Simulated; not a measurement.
# GeBr2, PBE: a self-consistent calculation at fixed positions

Program: an electronic-structure code (development build), plane waves with its own PAW datasets. The cell is a known structure type with other elements put in, then strained and with its atoms displaced. It was generated, and needn't be a real material.

## Input

Lengths are in Å, energies in eV and positions fractional. Keys for the starting density, mixing and convergence are left out.

```yaml
crystal:
  lattice:
    - [1.862957, 3.342285, 0.010808]
    - [-1.917183, 3.373592, -0.02516]
    - [0.058264, -0.013422, 6.017277]
  atoms:
    - { symbol: Ge, position: [0.984149, 0.013199, 0.004098] }
    - { symbol: Br, position: [0.3183, 0.369508, 0.247621] }
    - { symbol: Br, position: [0.361641, 0.315581, 0.760757] }
kpoints:
  mp_grid: { grid: [6, 5, 3], shift: [0.5, 0.5, 0.0] }
magnetization:
  spin_polarized: false
scf:
  occupations: { method: gaussian, width: 0.0168 }
  lower_state_search: "off"
hamiltonian:
  pseudopotentials: { kind: paw }
  xc: pbe
basis:
  ecutwfc: 420
```

## Result

- Free energy: -9861.4760 eV per cell, -3287.1587 eV per atom (its zero depends on the PAW datasets)
- Energy extrapolated to zero smearing: -9861.4760 eV per cell
- Valence electrons: 28
- k-points at the start of the run: 45
- Spin: not polarised

Electrons near each atom are the smooth valence density's integral over a sphere (radii in Å: Ge 1.40, Br 1.40). The spheres may overlap, only waves up to 11 Å⁻¹ are summed, and the values aren't ionic charges.

| Atom | Electrons |
|---|---|
| Ge 1 | 12.75 |
| Br 2 | 6.19 |
| Br 3 | 6.20 |

Long-wave Fourier components of the smooth valence density, as its integral over the cell times exp(-iG·r), in electrons:

| h k l | d, Å | Re | Im |
|---|---|---|---|
| 0 0 1 | 6.016 | 12.8 | -0.33 |
| 1 1 0 | 3.358 | 7.34 | 6.47 |
| 0 1 0 | 3.317 | 6.40 | -6.46 |
| 1 0 0 | 3.271 | 6.44 | -4.62 |
| 0 0 2 | 3.008 | 3.89 | -0.20 |
| 1 1 -1 | 2.937 | 9.30 | 0.82 |
| 0 1 -1 | 2.928 | 8.85 | -1.59 |
| 1 1 1 | 2.927 | 9.46 | 0.00 |
| 1 0 1 | 2.891 | 8.85 | -0.19 |
| 0 1 1 | 2.882 | 9.72 | -0.52 |
| 1 0 -1 | 2.856 | 9.54 | 1.51 |
| 0 1 -2 | 2.249 | 9.32 | 1.93 |
| 1 1 -2 | 2.245 | 9.19 | -1.76 |
| 1 1 2 | 2.236 | 8.93 | -2.67 |

This state isn't known to be the ground state.
